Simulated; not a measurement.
# InSbLa4, r2SCAN: a self-consistent calculation at fixed positions

Program: an electronic-structure code (development build), plane waves with its own PAW datasets. The cell is a crystal's, with a point defect. It was generated, and needn't be a real material.

## Input

Lengths are in Å, energies in eV and positions fractional. Keys for the starting density, mixing and convergence are left out.

```yaml
crystal:
  lattice:
    - [0.038207, 4.716172, 0.047184]
    - [4.650255, 0.038207, 0.004191]
    - [2.336038, 2.284952, -9.068161]
  atoms:
    - { symbol: In, position: [0.149996, 0.122449, 0.72175] }
    - { symbol: Sb, position: [0.872542, 0.871944, 0.276406] }
    - { symbol: La, position: [0.469801, 0.990484, 0.990931] }
    - { symbol: La, position: [0.966557, 0.49727, 0.992964] }
    - { symbol: La, position: [0.326745, 0.327462, 0.359271] }
    - { symbol: La, position: [0.671088, 0.695806, 0.639431] }
kpoints:
  mp_grid: { grid: [4, 4, 2], shift: [0.5, 0.5, 0.0] }
magnetization:
  spin_polarized: false
scf:
  occupations: { method: cold, width: 0.1797 }
  lower_state_search: "off"
hamiltonian:
  pseudopotentials: { kind: paw }
  xc: r2scan
basis:
  ecutwfc: 500
```

## Result

- Free energy: -37173.9466 eV per cell, -6195.6578 eV per atom (its zero depends on the PAW datasets)
- Energy extrapolated to zero smearing: -37173.9451 eV per cell
- Valence electrons: 72
- k-points at the start of the run: 16
- Spin: not polarised

Electrons near each atom are the smooth valence density's integral over a sphere (radii in Å: In 1.40, Sb 1.40, La 1.40). The spheres may overlap, only waves up to 11 Å⁻¹ are summed, and the values aren't ionic charges.

| Atom | Electrons |
|---|---|
| In 1 | 11.63 |
| Sb 2 | 13.24 |
| La 3 | 8.32 |
| La 4 | 8.32 |
| La 5 | 8.12 |
| La 6 | 8.13 |

Long-wave Fourier components of the smooth valence density, as its integral over the cell times exp(-iG·r), in electrons:

| h k l | d, Å | Re | Im |
|---|---|---|---|
| 0 0 1 | 9.092 | 2.60 | -0.87 |
| 1 0 0 | 4.587 | 7.73 | 0.25 |
| 0 0 2 | 4.546 | -9.67 | 1.59 |
| 1 0 1 | 4.542 | 8.74 | -2.16 |
| 0 1 0 | 4.506 | 9.92 | 2.06 |
| 0 1 1 | 4.503 | 6.48 | -0.20 |
| 1 0 -1 | 3.759 | -6.31 | 2.23 |
| 0 1 -1 | 3.692 | -5.73 | 0.00 |
| 0 1 2 | 3.687 | -7.26 | -1.43 |
| 1 0 2 | 3.686 | -6.63 | 0.37 |
| 1 1 1 | 3.338 | 18.3 | -4.15 |
| 1 -1 0 | 3.284 | 17.8 | -2.18 |
| 1 1 0 | 3.149 | -14.9 | -0.19 |
| 1 1 2 | 3.118 | -17.7 | -3.66 |

This state isn't known to be the ground state.
